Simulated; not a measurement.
# Mg2C3Li2Cl2O4H4, PBE: a self-consistent calculation at fixed positions

Program: an electronic-structure code (development build), plane waves with its own PAW datasets. The cell is a stack of two films. It was generated, and needn't be a real material.

## Input

Lengths are in Å, energies in eV and positions fractional. Keys for the starting density, mixing and convergence are left out.

```yaml
crystal:
  lattice:
    - [5.599824, -0.002596, -0.004294]
    - [-0.239528, 3.243788, 0.011621]
    - [-0.00749, 0.034016, 9.64972]
  atoms:
    - { symbol: Mg, position: [0.594301, 0.738164, 0.116738] }
    - { symbol: Mg, position: [0.132931, 0.097027, 0.052535] }
    - { symbol: C, position: [0.782051, 0.266921, 0.241681] }
    - { symbol: C, position: [0.238025, 0.666253, 0.223128] }
    - { symbol: C, position: [0.009917, 0.459189, 0.231066] }
    - { symbol: Li, position: [0.088017, 0.568882, 0.809404] }
    - { symbol: Li, position: [0.593632, 0.072328, 0.677988] }
    - { symbol: Cl, position: [0.22338, 0.069372, 0.384773] }
    - { symbol: Cl, position: [0.731859, 0.574178, 0.4824] }
    - { symbol: O, position: [0.973984, 0.07694, 0.683169] }
    - { symbol: O, position: [0.712134, 0.572728, 0.801812] }
    - { symbol: H, position: [0.037496, 0.072279, 0.597006] }
    - { symbol: H, position: [0.644732, 0.565403, 0.888211] }
    - { symbol: O, position: [0.337052, 0.062274, 0.84143] }
    - { symbol: O, position: [0.344771, 0.568114, 0.644341] }
    - { symbol: H, position: [0.402976, 0.067243, 0.928942] }
    - { symbol: H, position: [0.277769, 0.569757, 0.55919] }
kpoints:
  mp_grid: { grid: [3, 6, 2], shift: [0.0, 0.0, 0.5] }
magnetization:
  spin_polarized: false
scf:
  occupations: { method: fermi_dirac }
  lower_state_search: "off"
hamiltonian:
  pseudopotentials: { kind: paw }
  xc: pbe
basis:
  ecutwfc: 420
```

## Result

- Free energy: -9493.0626 eV per cell, -558.4154 eV per atom (its zero depends on the PAW datasets)
- Energy extrapolated to zero smearing: -9492.9349 eV per cell
- Valence electrons: 80
- k-points at the start of the run: 18
- Spin: not polarised

Electrons near each atom are the smooth valence density's integral over a sphere (radii in Å: Mg 1.40, C 1.06, Li 1.40, Cl 1.28, O 0.95, H 0.66). The spheres may overlap, only waves up to 11 Å⁻¹ are summed, and the values aren't ionic charges.

| Atom | Electrons |
|---|---|
| Mg 1 | 9.05 |
| Mg 2 | 9.10 |
| C 3 | 3.88 |
| C 4 | 3.99 |
| C 5 | 4.41 |
| Li 6 | 3.24 |
| Li 7 | 3.21 |
| Cl 8 | 6.19 |
| Cl 9 | 6.05 |
| O 10 | 5.73 |
| O 11 | 5.76 |
| H 12 | 1.24 |
| H 13 | 1.23 |
| O 14 | 5.77 |
| O 15 | 5.74 |
| H 16 | 1.24 |
| H 17 | 1.26 |

Long-wave Fourier components of the smooth valence density, as its integral over the cell times exp(-iG·r), in electrons:

| h k l | d, Å | Re | Im |
|---|---|---|---|
| 0 0 1 | 9.649 | 4.51 | 1.79 |
| 1 0 0 | 5.584 | 0.79 | -5.45 |
| 1 0 -1 | 4.835 | -1.30 | 0.05 |
| 1 0 1 | 4.831 | -1.66 | -5.65 |
| 0 0 2 | 4.825 | -9.57 | -10.4 |
| 1 0 -2 | 3.653 | -3.15 | -2.67 |
| 1 0 2 | 3.649 | 0.28 | -2.36 |
| 0 1 0 | 3.244 | 1.61 | 2.27 |
| 0 0 3 | 3.216 | -4.69 | -10.1 |
| 0 1 1 | 3.081 | 7.72 | 1.37 |
| 0 1 -1 | 3.068 | 4.28 | 0.80 |
| 1 -1 0 | 2.900 | 11.6 | -0.13 |
| 2 0 0 | 2.792 | -7.90 | -10.7 |
| 1 0 -3 | 2.788 | 5.75 | -9.82 |

This state isn't known to be the ground state.
